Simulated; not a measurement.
# YTaBa2O6, a composed functional: a self-consistent calculation at fixed positions

Program: an electronic-structure code (development build), plane waves with its own PAW datasets. The cell is disordered. It was generated, and needn't be a real material.

## Input

Lengths are in Å, energies in eV and positions fractional. Keys for the starting density, mixing and convergence are left out.

```yaml
crystal:
  lattice:
    - [5.085052, -0.006304, -0.952907]
    - [0.651894, 5.410852, 0.02359]
    - [0.333678, 0.445035, 5.671771]
  atoms:
    - { symbol: "Y", position: [0.944169, 0.654909, 0.582312] }
    - { symbol: Ta, position: [0.556811, 0.261876, 0.644605] }
    - { symbol: Ba, position: [0.487273, 0.743036, 0.897984] }
    - { symbol: Ba, position: [0.051211, 0.405834, 0.125547] }
    - { symbol: O, position: [0.357905, 0.046845, 0.149604] }
    - { symbol: O, position: [0.883323, 0.967108, 0.261165] }
    - { symbol: O, position: [0.624354, 0.174678, 0.162457] }
    - { symbol: O, position: [0.211242, 0.909039, 0.348208] }
    - { symbol: O, position: [0.809236, 0.058545, 0.977025] }
    - { symbol: O, position: [0.038171, 0.970214, 0.828467] }
kpoints:
  mp_grid: { grid: [4, 4, 3], shift: [0.0, 0.5, 0.0] }
magnetization:
  spin_polarized: false
scf:
  occupations: { method: fermi_dirac, width: 0.0159 }
  lower_state_search: "off"
hamiltonian:
  pseudopotentials: { kind: paw }
  xc: { exchange: { rpbe: 0.74, slater: 0.26 }, correlation: pbe }
basis:
  ecutwfc: 420
```

## Result

- Free energy: -28822.3660 eV per cell, -2882.2366 eV per atom (its zero depends on the PAW datasets)
- Energy extrapolated to zero smearing: -28822.3614 eV per cell
- Valence electrons: 80
- k-points at the start of the run: 24
- Spin: not polarised

Electrons near each atom are the smooth valence density's integral over a sphere (radii in Å: Y 1.40, Ta 1.40, Ba 1.40, O 0.95). The spheres may overlap, only waves up to 11 Å⁻¹ are summed, and the values aren't ionic charges.

| Atom | Electrons |
|---|---|
| Y 1 | 9.04 |
| Ta 2 | 10.93 |
| Ba 3 | 7.64 |
| Ba 4 | 7.56 |
| O 5 | 5.63 |
| O 6 | 5.61 |
| O 7 | 5.62 |
| O 8 | 5.51 |
| O 9 | 5.71 |
| O 10 | 5.58 |

Long-wave Fourier components of the smooth valence density, as the integral over the cell of the density times exp(-iG·r), in electrons:

| h k l | d, Å | Re | Im |
|---|---|---|---|
| 0 0 1 | 5.622 | 7.25 | -1.54 |
| 0 1 0 | 5.384 | 16.5 | -3.52 |
| 1 0 0 | 5.090 | 3.29 | 5.19 |
| 0 1 1 | 4.110 | 5.19 | -12.5 |
| 1 0 -1 | 4.062 | 2.89 | 5.07 |
| 1 1 0 | 3.961 | 6.09 | 10.8 |
| 0 1 -1 | 3.699 | 11.7 | 4.69 |
| 1 0 1 | 3.539 | -6.14 | -2.31 |
| 1 -1 0 | 3.482 | -5.63 | -10.6 |
| 1 1 -1 | 3.285 | 4.05 | -9.47 |
| 1 -1 -1 | 3.202 | -3.27 | 11.2 |
| 1 1 1 | 3.193 | -1.22 | -1.21 |
| 0 0 2 | 2.811 | -5.13 | -8.64 |
| 1 -1 1 | 2.767 | 2.36 | 18.5 |

This state isn't known to be the ground state.
